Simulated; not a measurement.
# TbSi2Ag2, PBE: a self-consistent calculation at fixed positions

Program: an electronic-structure code (development build), plane waves with its own PAW datasets. The cell is strained, with displaced atoms. It was generated, and needn't be a real material.

## Input

Lengths are in Å, energies in eV and positions fractional. Keys for the starting density, mixing and convergence are left out.

```yaml
crystal:
  lattice:
    - [-0.024787, 4.163274, -0.01336]
    - [4.139509, -0.024787, -0.015256]
    - [2.077165, 2.086587, -5.400192]
  atoms:
    - { symbol: Tb, position: [0.029089, 0.003532, 0.945269] }
    - { symbol: Si, position: [0.371018, 0.436104, 0.215435] }
    - { symbol: Si, position: [0.624041, 0.667886, 0.784594] }
    - { symbol: Ag, position: [0.684556, 0.238501, 0.490084] }
    - { symbol: Ag, position: [0.230082, 0.68539, 0.513984] }
kpoints:
  mp_grid: { grid: [5, 5, 4], shift: [0.5, 0.5, 0.0] }
magnetization:
  spin_polarized: false
scf:
  occupations: { method: fermi_dirac }
  lower_state_search: "off"
hamiltonian:
  pseudopotentials: { kind: paw }
  xc: pbe
basis:
  ecutwfc: 420
```

## Result

- Free energy: -26392.3972 eV per cell, -5278.4794 eV per atom (its zero depends on the PAW datasets)
- Energy extrapolated to zero smearing: -26391.9765 eV per cell
- Valence electrons: 65
- k-points at the start of the run: 51
- Spin: not polarised

Electrons near each atom are the smooth valence density's integral over a sphere (radii in Å: Tb 1.40, Si 1.40, Ag 1.40). The spheres may overlap, only waves up to 11 Å⁻¹ are summed, and the values aren't ionic charges.

| Atom | Electrons |
|---|---|
| Tb 1 | 16.90 |
| Si 2 | 3.59 |
| Si 3 | 3.63 |
| Ag 4 | 18.36 |
| Ag 5 | 18.37 |

Long-wave Fourier components of the smooth valence density, as its integral over the cell times exp(-iG·r), in electrons:

| h k l | d, Å | Re | Im |
|---|---|---|---|
| 0 0 1 | 5.386 | -16.8 | 5.80 |
| 1 0 1 | 3.892 | 16.5 | 3.77 |
| 1 0 0 | 3.875 | 6.81 | -3.66 |
| 0 1 1 | 3.873 | 12.7 | 5.99 |
| 0 1 0 | 3.854 | 6.32 | -0.52 |
| 1 -1 0 | 2.953 | -10.5 | -1.82 |
| 1 1 1 | 2.918 | -8.64 | -10.8 |
| 1 0 2 | 2.728 | 3.33 | 3.60 |
| 0 1 2 | 2.722 | 8.57 | 6.38 |
| 1 0 -1 | 2.710 | 11.6 | -4.95 |
| 0 1 -1 | 2.702 | 16.0 | -2.67 |
| 0 0 2 | 2.693 | 29.7 | 6.23 |
| 1 -1 -1 | 2.590 | 30.9 | -4.01 |
| 1 -1 1 | 2.588 | 31.1 | 2.35 |

This state isn't known to be the ground state.
